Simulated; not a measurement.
# Ir2Au2, PBE with spin-orbit coupling: a self-consistent calculation at fixed positions

Program: an electronic-structure code (development build), plane waves with its own PAW datasets. The cell is a known structure type with other elements put in, at an estimated volume. It was generated, and needn't be a real material.

## Input

Lengths are in Å, energies in eV and positions fractional. Keys for the starting density, mixing and convergence are left out.

```yaml
crystal:
  lattice:
    - [2.582675, 2.582675, 5.16535]
    - [5.16535, 2.582675, 2.582675]
    - [2.582675, 5.16535, 2.582675]
  atoms:
    - { symbol: Ir, position: [0.0, 0.0, 0.0], spin: 1, spin_axis: [0.40825, 0.8165, 0.40825] }
    - { symbol: Ir, position: [0.5, 0.5, 0.5], spin: 1, spin_axis: [0.40825, 0.8165, 0.40825] }
    - { symbol: Au, position: [0.125, 0.125, 0.125] }
    - { symbol: Au, position: [0.625, 0.625, 0.625] }
kpoints:
  mp_grid: { grid: [6, 6, 6], shift: [0.0, 0.0, 0.0] }
magnetization:
  noncollinear: true
  spin_orbit: true
scf:
  occupations: { method: fermi_dirac }
hamiltonian:
  pseudopotentials: { kind: paw_fr }
  xc: pbe
basis:
  ecutwfc: 420
```

## Result

- Free energy: -50294.8255 eV per cell, -12573.7064 eV per atom (its zero depends on the PAW datasets)
- Energy extrapolated to zero smearing: -50294.7426 eV per cell
- Valence electrons: 72
- k-points at the start of the run: 114
- Spin: spinor wavefunctions, with every site's spin moment under 0.01 μB

Electrons near each atom are the smooth valence density's integral over a sphere (radii in Å: Ir 1.40, Au 1.40). The spheres may overlap, only waves up to 11 Å⁻¹ are summed, and the values aren't ionic charges.

| Atom | Electrons |
|---|---|
| Ir 1 | 17.02 |
| Ir 2 | 17.02 |
| Au 3 | 19.09 |
| Au 4 | 19.09 |

Long-wave Fourier components of the smooth valence density, as its integral over the cell times exp(-iG·r), in electrons:

| h k l | d, Å | Re | Im |
|---|---|---|---|
| 0 1 1 | 2.982 | 19.7 | -23.0 |
| 1 0 1 | 2.982 | 19.7 | -23.0 |
| 1 1 0 | 2.982 | 19.7 | -23.0 |
| 2 2 2 | 2.982 | 19.7 | 23.0 |
| 2 1 1 | 2.583 | -3.09 | 0.00 |
| 1 1 2 | 2.583 | -3.09 | 0.00 |
| 1 2 1 | 2.583 | -3.09 | 0.00 |
| 1 0 -1 | 1.826 | 21.4 | 0.00 |
| 1 -1 0 | 1.826 | 21.4 | 0.00 |
| 0 1 -1 | 1.826 | 21.4 | 0.00 |
| 3 2 3 | 1.826 | 21.4 | 0.00 |
| 3 3 2 | 1.826 | 21.4 | 0.00 |
| 2 3 3 | 1.826 | 21.4 | 0.00 |
| 3 2 1 | 1.557 | 6.42 | 8.17 |

This state isn't known to be the ground state.
